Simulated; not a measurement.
# Mg4Zn8, PBE: a self-consistent calculation at fixed positions

Program: an electronic-structure code (development build), plane waves with its own PAW datasets. The cell is disordered. It was generated, and needn't be a real material.

## Input

Lengths are in Å, energies in eV and positions fractional. Keys for the starting density, mixing and convergence are left out.

```yaml
crystal:
  lattice:
    - [5.698467, 0.372401, -0.238551]
    - [-0.522764, 5.500513, 0.419131]
    - [-0.434008, -0.009894, 6.488699]
  atoms:
    - { symbol: Mg, position: [0.303607, 0.127158, 0.386773] }
    - { symbol: Mg, position: [0.662799, 0.35047, 0.238452] }
    - { symbol: Mg, position: [0.936821, 0.173515, 0.988113] }
    - { symbol: Mg, position: [0.107457, 0.810392, 0.790395] }
    - { symbol: Zn, position: [0.415244, 0.514425, 0.71367] }
    - { symbol: Zn, position: [0.778601, 0.584206, 0.569398] }
    - { symbol: Zn, position: [0.825496, 0.739287, 0.076287] }
    - { symbol: Zn, position: [0.055713, 0.2716, 0.634837] }
    - { symbol: Zn, position: [0.880659, 0.969852, 0.398456] }
    - { symbol: Zn, position: [0.195241, 0.511556, 0.137455] }
    - { symbol: Zn, position: [0.500732, 0.768947, 0.288752] }
    - { symbol: Zn, position: [0.401146, 0.13521, 0.944976] }
kpoints:
  mp_grid: { grid: [3, 3, 3], shift: [0.5, 0.0, 0.0] }
magnetization:
  spin_polarized: false
scf:
  occupations: { method: fermi_dirac }
  lower_state_search: "off"
hamiltonian:
  pseudopotentials: { kind: paw }
  xc: pbe
basis:
  ecutwfc: 420
```

## Result

- Free energy: -34243.3536 eV per cell, -2853.6128 eV per atom (its zero depends on the PAW datasets)
- Energy extrapolated to zero smearing: -34243.2753 eV per cell
- Valence electrons: 136
- k-points at the start of the run: 14
- Spin: not polarised

Electrons near each atom are the smooth valence density's integral over a sphere (radii in Å: Mg 1.40, Zn 1.40). The spheres may overlap, only waves up to 11 Å⁻¹ are summed, and the values aren't ionic charges.

| Atom | Electrons |
|---|---|
| Mg 1 | 9.23 |
| Mg 2 | 9.30 |
| Mg 3 | 9.25 |
| Mg 4 | 9.24 |
| Zn 5 | 11.31 |
| Zn 6 | 11.50 |
| Zn 7 | 11.44 |
| Zn 8 | 11.56 |
| Zn 9 | 11.55 |
| Zn 10 | 11.41 |
| Zn 11 | 11.54 |
| Zn 12 | 11.27 |

Long-wave Fourier components of the smooth valence density, as its integral over the cell times exp(-iG·r), in electrons:

| h k l | d, Å | Re | Im |
|---|---|---|---|
| 0 0 1 | 6.446 | 1.13 | -8.80 |
| 1 0 0 | 5.680 | 7.20 | -0.90 |
| 0 1 0 | 5.522 | -5.54 | -1.22 |
| 1 0 -1 | 4.505 | -12.9 | -16.7 |
| 0 1 1 | 4.363 | 7.27 | -8.09 |
| 1 0 1 | 4.054 | 12.8 | 3.70 |
| 0 1 -1 | 4.042 | -3.57 | 5.44 |
| 1 -1 0 | 4.008 | 22.6 | 0.82 |
| 1 1 0 | 3.913 | -4.57 | -3.36 |
| 1 -1 -1 | 3.623 | -16.7 | -6.43 |
| 1 1 -1 | 3.372 | -4.19 | 9.48 |
| 1 1 1 | 3.318 | 0.55 | 22.4 |
| 0 0 2 | 3.223 | -3.47 | -6.26 |
| 1 -1 1 | 3.220 | -4.84 | 1.42 |

This state isn't known to be the ground state.
